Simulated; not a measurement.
# GaTiFe2, r2SCANh: a self-consistent calculation at fixed positions

Program: an electronic-structure code (development build), plane waves with its own PAW datasets. The cell matches entry 1524873 of the Crystallography Open Database, at 1.008 times its volume per atom.

## Input

Lengths are in Å, energies in eV and positions fractional. Keys for the starting density, mixing and convergence are left out.

```yaml
crystal:
  lattice:
    - [0.0, 2.93524037, 2.93524037]
    - [2.93524037, 0.0, 2.93524037]
    - [2.93524037, 2.93524037, 0.0]
  atoms:
    - { symbol: Ga, position: [0.0, 0.0, 0.0] }
    - { symbol: Ti, position: [0.5, 0.5, 0.5], spin: 1.0 }
    - { symbol: Fe, position: [0.25, 0.25, 0.25], spin: 4.0 }
    - { symbol: Fe, position: [0.75, 0.75, 0.75], spin: 4.0 }
kpoints:
  mp_grid: { grid: [5, 5, 5], shift: [0, 0, 0] }
magnetization:
  spin_polarized: true
scf:
  occupations: { method: fermi_dirac }
hamiltonian:
  pseudopotentials: { kind: paw }
  xc: r2scanh
basis:
  ecutwfc: 500
```

## Result

- Free energy: -15263.9622 eV per cell, -3815.9906 eV per atom (its zero depends on the PAW datasets)
- Energy extrapolated to zero smearing: -15263.9273 eV per cell
- Valence electrons: 57
- k-points at the start of the run: 10
- Spin: collinear
- Total spin moment of the cell: about 4.3 μB

Electrons near each atom are the smooth valence density's integral over a sphere (radii in Å: Ga 1.40, Ti 1.40, Fe 1.40). The spheres may overlap, only waves up to 11 Å⁻¹ are summed, and the values aren't ionic charges. The spin moments are the program's own, from other spheres that don't overlap.

| Atom | Electrons | Spin moment, μB |
|---|---|---|
| Ga 1 | 12.64 | 0.00 |
| Ti 2 | 11.39 | -0.99 |
| Fe 3 | 15.96 | 2.92 |
| Fe 4 | 15.96 | 2.92 |

Long-wave Fourier components of the smooth valence density, as the integral over the cell of the density times exp(-iG·r), in electrons:

| h k l | d, Å | Re | Im |
|---|---|---|---|
| 0 0 1 | 3.389 | 1.70 | 0.00 |
| 0 1 0 | 3.389 | 1.70 | 0.00 |
| 1 0 0 | 3.389 | 1.70 | 0.00 |
| 1 1 1 | 3.389 | 1.70 | 0.00 |
| 0 1 1 | 2.935 | -6.35 | 0.00 |
| 1 0 1 | 2.935 | -6.35 | 0.00 |
| 1 1 0 | 2.935 | -6.35 | 0.00 |
| 0 1 -1 | 2.075 | 29.4 | 0.00 |
| 1 0 -1 | 2.075 | 29.4 | 0.00 |
| 1 1 2 | 2.075 | 29.4 | 0.00 |
| 1 -1 0 | 2.075 | 29.4 | 0.00 |
| 1 2 1 | 2.075 | 29.4 | 0.00 |
| 2 1 1 | 2.075 | 29.4 | 0.00 |
| 0 1 2 | 1.770 | 2.24 | 0.00 |

This state isn't known to be the ground state.
